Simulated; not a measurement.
# Rb2Na2S2, LDA: a self-consistent calculation at fixed positions

Program: an electronic-structure code (development build), plane waves with its own PAW datasets. The cell matches entry 9007814 of the Crystallography Open Database, at 1.001 times its volume per atom.

## Input

Lengths are in Å, energies in eV and positions fractional. Keys for the starting density, mixing and convergence are left out.

```yaml
crystal:
  lattice:
    - [4.698045, 0.0, 0.0]
    - [0.0, 4.698045, 0.0]
    - [0.0, 0.0, 7.562292]
  atoms:
    - { symbol: Rb, position: [0.0, 0.5, 0.6493] }
    - { symbol: Rb, position: [0.5, 0.0, 0.3507] }
    - { symbol: Na, position: [0.0, 0.0, 0.0] }
    - { symbol: Na, position: [0.5, 0.5, 0.0] }
    - { symbol: S, position: [0.0, 0.5, 0.2056] }
    - { symbol: S, position: [0.5, 0.0, 0.7944] }
kpoints:
  mp_grid: { grid: [4, 4, 3], shift: [0.0, 0.0, 0.5] }
magnetization:
  spin_polarized: false
scf:
  occupations: { method: fermi_dirac }
  lower_state_search: "off"
hamiltonian:
  pseudopotentials: { kind: paw }
  xc: lda
basis:
  ecutwfc: 420
```

## Result

- Free energy: -11020.5256 eV per cell, -1836.7543 eV per atom (its zero depends on the PAW datasets)
- Energy extrapolated to zero smearing: -11020.5256 eV per cell
- Valence electrons: 48
- k-points at the start of the run: 12
- Spin: not polarised

Electrons near each atom are the smooth valence density's integral over a sphere (radii in Å: Rb 1.40, Na 1.40, S 1.32). The spheres may overlap, only waves up to 11 Å⁻¹ are summed, and the values aren't ionic charges.

| Atom | Electrons |
|---|---|
| Rb 1 | 7.45 |
| Rb 2 | 7.45 |
| Na 3 | 8.35 |
| Na 4 | 8.35 |
| S 5 | 5.23 |
| S 6 | 5.23 |

Long-wave Fourier components of the smooth valence density, as the integral over the cell of the density times exp(-iG·r), in electrons:

| h k l | d, Å | Re | Im |
|---|---|---|---|
| 0 0 1 | 7.562 | 10.7 | 0.00 |
| 0 1 1 | 3.991 | 0.00 | -1.29 |
| 0 1 -1 | 3.991 | 0.00 | 1.29 |
| 1 0 1 | 3.991 | 0.00 | 1.29 |
| 1 0 -1 | 3.991 | 0.00 | -1.29 |
| 0 0 2 | 3.781 | 4.80 | 0.00 |
| 1 1 0 | 3.322 | -1.89 | 0.00 |
| 1 -1 0 | 3.322 | -1.89 | 0.00 |
| 1 1 1 | 3.042 | 17.0 | 0.00 |
| 1 1 -1 | 3.042 | 17.0 | 0.00 |
| 1 -1 1 | 3.042 | 17.0 | 0.00 |
| 1 -1 -1 | 3.042 | 17.0 | 0.00 |
| 0 1 2 | 2.946 | 0.00 | 10.5 |
| 0 1 -2 | 2.946 | 0.00 | -10.5 |

This state isn't known to be the ground state.
